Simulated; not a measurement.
# N8Si6, r2SCAN: a self-consistent calculation at fixed positions

Program: an electronic-structure code (development build), plane waves with its own PAW datasets. The cell matches entry 1532515 of the Crystallography Open Database, at 0.986 times its volume per atom.

## Input

Lengths are in Å, energies in eV and positions fractional. Keys for the starting density, mixing and convergence are left out.

```yaml
crystal:
  lattice:
    - [7.52210031, 0.0, 0.0]
    - [-3.76105015, 6.51432696, 0.0]
    - [0.0, 0.0, 2.87160421]
  atoms:
    - { symbol: "N", position: [0.3302, 0.0296, 0.25] }
    - { symbol: "N", position: [0.3006, 0.3302, 0.75] }
    - { symbol: "N", position: [0.9704, 0.3006, 0.25] }
    - { symbol: "N", position: [0.6698, 0.9704, 0.75] }
    - { symbol: "N", position: [0.6994, 0.6698, 0.25] }
    - { symbol: "N", position: [0.0296, 0.6994, 0.75] }
    - { symbol: "N", position: [0.3333, 0.6667, 0.25] }
    - { symbol: "N", position: [0.6666, 0.3333, 0.75] }
    - { symbol: Si, position: [0.1739, 0.7675, 0.25] }
    - { symbol: Si, position: [0.4064, 0.1739, 0.75] }
    - { symbol: Si, position: [0.2325, 0.4064, 0.25] }
    - { symbol: Si, position: [0.8261, 0.2325, 0.75] }
    - { symbol: Si, position: [0.5936, 0.8261, 0.25] }
    - { symbol: Si, position: [0.7675, 0.5936, 0.75] }
kpoints:
  mp_grid: { grid: [3, 3, 6], shift: [0.0, 0.0, 0.0] }
magnetization:
  spin_polarized: false
scf:
  occupations: { method: fermi_dirac }
  lower_state_search: "off"
hamiltonian:
  pseudopotentials: { kind: paw }
  xc: r2scan
basis:
  ecutwfc: 500
```

## Result

- Free energy: -6930.7151 eV per cell, -495.0511 eV per atom (its zero depends on the PAW datasets)
- Energy extrapolated to zero smearing: -6930.7151 eV per cell
- Valence electrons: 64
- k-points at the start of the run: 20
- Spin: not polarised

Electrons near each atom are the smooth valence density's integral over a sphere (radii in Å: N 1.02, Si 1.40). The spheres may overlap, only waves up to 11 Å⁻¹ are summed, and the values aren't ionic charges.

| Atom | Electrons |
|---|---|
| N 1 | 5.43 |
| N 2 | 5.43 |
| N 3 | 5.43 |
| N 4 | 5.43 |
| N 5 | 5.43 |
| N 6 | 5.43 |
| N 7 | 5.46 |
| N 8 | 5.46 |
| Si 9 | 5.90 |
| Si 10 | 5.90 |
| Si 11 | 5.89 |
| Si 12 | 5.89 |
| Si 13 | 5.89 |
| Si 14 | 5.89 |

Long-wave Fourier components of the smooth valence density, as its integral over the cell times exp(-iG·r), in electrons:

| h k l | d, Å | Re | Im |
|---|---|---|---|
| 1 0 0 | 6.514 | -4.45 | 0.00 |
| 1 -1 0 | 6.514 | -4.45 | 0.00 |
| 0 1 0 | 6.514 | -4.45 | 0.00 |
| 2 -1 0 | 3.761 | -5.35 | 0.01 |
| 1 1 0 | 3.761 | -5.35 | 0.00 |
| 1 -2 0 | 3.761 | -5.35 | 0.00 |
| 2 0 0 | 3.257 | -9.55 | 0.00 |
| 2 -2 0 | 3.257 | -9.55 | 0.00 |
| 0 2 0 | 3.257 | -9.56 | 0.00 |
| 1 0 1 | 2.628 | -5.50 | 0.00 |
| 1 0 -1 | 2.628 | 5.50 | 0.00 |
| 1 -1 1 | 2.628 | 5.50 | 0.00 |
| 1 -1 -1 | 2.628 | -5.50 | 0.00 |
| 0 1 1 | 2.628 | 5.51 | 0.00 |

This state isn't known to be the ground state.
